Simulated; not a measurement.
# Na2Mn2Cl6, r2SCAN: a self-consistent calculation at fixed positions

Program: an electronic-structure code (development build), plane waves with its own PAW datasets. The cell matches entry 2107213 of the Crystallography Open Database, at 1.030 times its volume per atom.

## Input

Lengths are in Å, energies in eV and positions fractional. Keys for the starting density, mixing and convergence are left out.

```yaml
crystal:
  lattice:
    - [3.32806258, 1.92146004, 6.27035065]
    - [-3.32806258, 1.92146004, 6.27035065]
    - [0.0, -3.84292007, 6.27035065]
  atoms:
    - { symbol: Na, position: [0.1449, 0.1449, 0.1449] }
    - { symbol: Na, position: [0.8551, 0.8551, 0.8551] }
    - { symbol: Mn, position: [0.3407, 0.3407, 0.3407] }
    - { symbol: Mn, position: [0.6593, 0.6593, 0.6593] }
    - { symbol: Cl, position: [0.449, 0.7169, 0.0672] }
    - { symbol: Cl, position: [0.0672, 0.449, 0.7169] }
    - { symbol: Cl, position: [0.7169, 0.0672, 0.449] }
    - { symbol: Cl, position: [0.551, 0.2831, 0.9328] }
    - { symbol: Cl, position: [0.9328, 0.551, 0.2831] }
    - { symbol: Cl, position: [0.2831, 0.9328, 0.551] }
kpoints:
  mp_grid: { grid: [3, 3, 3], shift: [0.5, 0.5, 0.5] }
magnetization:
  spin_polarized: false
scf:
  occupations: { method: fermi_dirac }
  lower_state_search: "off"
hamiltonian:
  pseudopotentials: { kind: paw }
  xc: r2scan
basis:
  ecutwfc: 500
```

## Result

- Free energy: -17296.4270 eV per cell, -1729.6427 eV per atom (its zero depends on the PAW datasets)
- Energy extrapolated to zero smearing: -17296.1782 eV per cell
- Valence electrons: 90
- k-points at the start of the run: 6
- Spin: not polarised

Electrons near each atom are the smooth valence density's integral over a sphere (radii in Å: Na 1.40, Mn 1.40, Cl 1.28). The spheres may overlap, only waves up to 11 Å⁻¹ are summed, and the values aren't ionic charges.

| Atom | Electrons |
|---|---|
| Na 1 | 8.23 |
| Na 2 | 8.23 |
| Mn 3 | 13.89 |
| Mn 4 | 13.89 |
| Cl 5 | 6.22 |
| Cl 6 | 6.22 |
| Cl 7 | 6.22 |
| Cl 8 | 6.22 |
| Cl 9 | 6.22 |
| Cl 10 | 6.22 |

Long-wave Fourier components of the smooth valence density, as its integral over the cell times exp(-iG·r), in electrons:

| h k l | d, Å | Re | Im |
|---|---|---|---|
| 1 1 1 | 6.270 | 15.7 | 0.00 |
| 0 0 1 | 5.511 | -7.22 | 0.00 |
| 0 1 0 | 5.511 | -7.22 | 0.00 |
| 1 0 0 | 5.511 | -7.22 | 0.00 |
| 0 1 1 | 4.915 | -17.4 | 0.00 |
| 1 0 1 | 4.915 | -17.4 | 0.00 |
| 1 1 0 | 4.915 | -17.4 | 0.00 |
| 1 1 2 | 3.644 | -25.2 | 0.00 |
| 1 2 1 | 3.644 | -25.2 | 0.00 |
| 2 1 1 | 3.644 | -25.2 | 0.00 |
| 0 1 -1 | 3.328 | 24.1 | 0.00 |
| 1 0 -1 | 3.328 | 24.1 | 0.00 |
| 1 -1 0 | 3.328 | 24.1 | 0.00 |
| 1 2 2 | 3.151 | -6.89 | 0.00 |

This state isn't known to be the ground state.
